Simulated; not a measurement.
# Th2B12, PBE: a self-consistent calculation at fixed positions

Program: an electronic-structure code (development build), plane waves with its own PAW datasets. The cell is disordered. It was generated, and needn't be a real material.

## Input

Lengths are in Å, energies in eV and positions fractional. Keys for the starting density, mixing and convergence are left out.

```yaml
crystal:
  lattice:
    - [5.318855, -0.647874, -0.454347]
    - [-0.972288, 5.274207, 0.553291]
    - [1.781348, -0.688378, 5.121282]
  atoms:
    - { symbol: Th, position: [0.914682, 0.214316, 0.581246] }
    - { symbol: Th, position: [0.37266, 0.3241, 0.024271] }
    - { symbol: B, position: [0.850651, 0.138592, 0.063214] }
    - { symbol: B, position: [0.239609, 0.955296, 0.351036] }
    - { symbol: B, position: [0.132701, 0.744768, 0.785587] }
    - { symbol: B, position: [0.236143, 0.746803, 0.078548] }
    - { symbol: B, position: [0.939955, 0.690608, 0.493621] }
    - { symbol: B, position: [0.563407, 0.90414, 0.351313] }
    - { symbol: B, position: [0.81851, 0.736435, 0.21922] }
    - { symbol: B, position: [0.88782, 0.479993, 0.996972] }
    - { symbol: B, position: [0.41551, 0.122277, 0.581218] }
    - { symbol: B, position: [0.811393, 0.826629, 0.886286] }
    - { symbol: B, position: [0.62294, 0.410058, 0.384534] }
    - { symbol: B, position: [0.504067, 0.630217, 0.634473] }
kpoints:
  mp_grid: { grid: [4, 4, 4], shift: [0.0, 0.5, 0.0] }
magnetization:
  spin_polarized: false
scf:
  occupations: { method: fermi_dirac }
  lower_state_search: "off"
hamiltonian:
  pseudopotentials: { kind: paw }
  xc: pbe
basis:
  ecutwfc: 420
```

## Result

- Free energy: -28328.0946 eV per cell, -2023.4353 eV per atom (its zero depends on the PAW datasets)
- Energy extrapolated to zero smearing: -28328.0099 eV per cell
- Valence electrons: 60
- k-points at the start of the run: 32
- Spin: not polarised

Electrons near each atom are the smooth valence density's integral over a sphere (radii in Å: Th 1.40, B 1.15). The spheres may overlap, only waves up to 11 Å⁻¹ are summed, and the values aren't ionic charges.

| Atom | Electrons |
|---|---|
| Th 1 | 8.87 |
| Th 2 | 8.83 |
| B 3 | 2.93 |
| B 4 | 3.27 |
| B 5 | 2.89 |
| B 6 | 2.86 |
| B 7 | 2.94 |
| B 8 | 2.95 |
| B 9 | 3.10 |
| B 10 | 3.12 |
| B 11 | 3.10 |
| B 12 | 2.88 |
| B 13 | 3.01 |
| B 14 | 2.60 |

Long-wave Fourier components of the smooth valence density, as its integral over the cell times exp(-iG·r), in electrons:

| h k l | d, Å | Re | Im |
|---|---|---|---|
| 0 0 1 | 5.280 | -0.21 | -0.17 |
| 0 1 0 | 5.135 | -0.35 | -5.26 |
| 1 0 0 | 4.966 | 2.15 | 1.79 |
| 1 -1 0 | 4.247 | 2.05 | -1.89 |
| 1 0 1 | 4.161 | -2.77 | -1.46 |
| 1 -1 1 | 3.725 | 1.12 | -2.91 |
| 0 1 -1 | 3.695 | -5.68 | 0.92 |
| 0 1 1 | 3.667 | -2.69 | -0.43 |
| 1 0 -1 | 3.243 | -1.10 | -6.14 |
| 1 1 0 | 3.138 | 1.36 | 1.00 |
| 1 -1 -1 | 3.008 | 5.74 | -0.43 |
| 1 1 1 | 2.895 | -1.61 | 7.83 |
| 0 0 2 | 2.640 | 6.00 | -2.37 |
| 1 -2 0 | 2.615 | -4.34 | 3.10 |

This state isn't known to be the ground state.
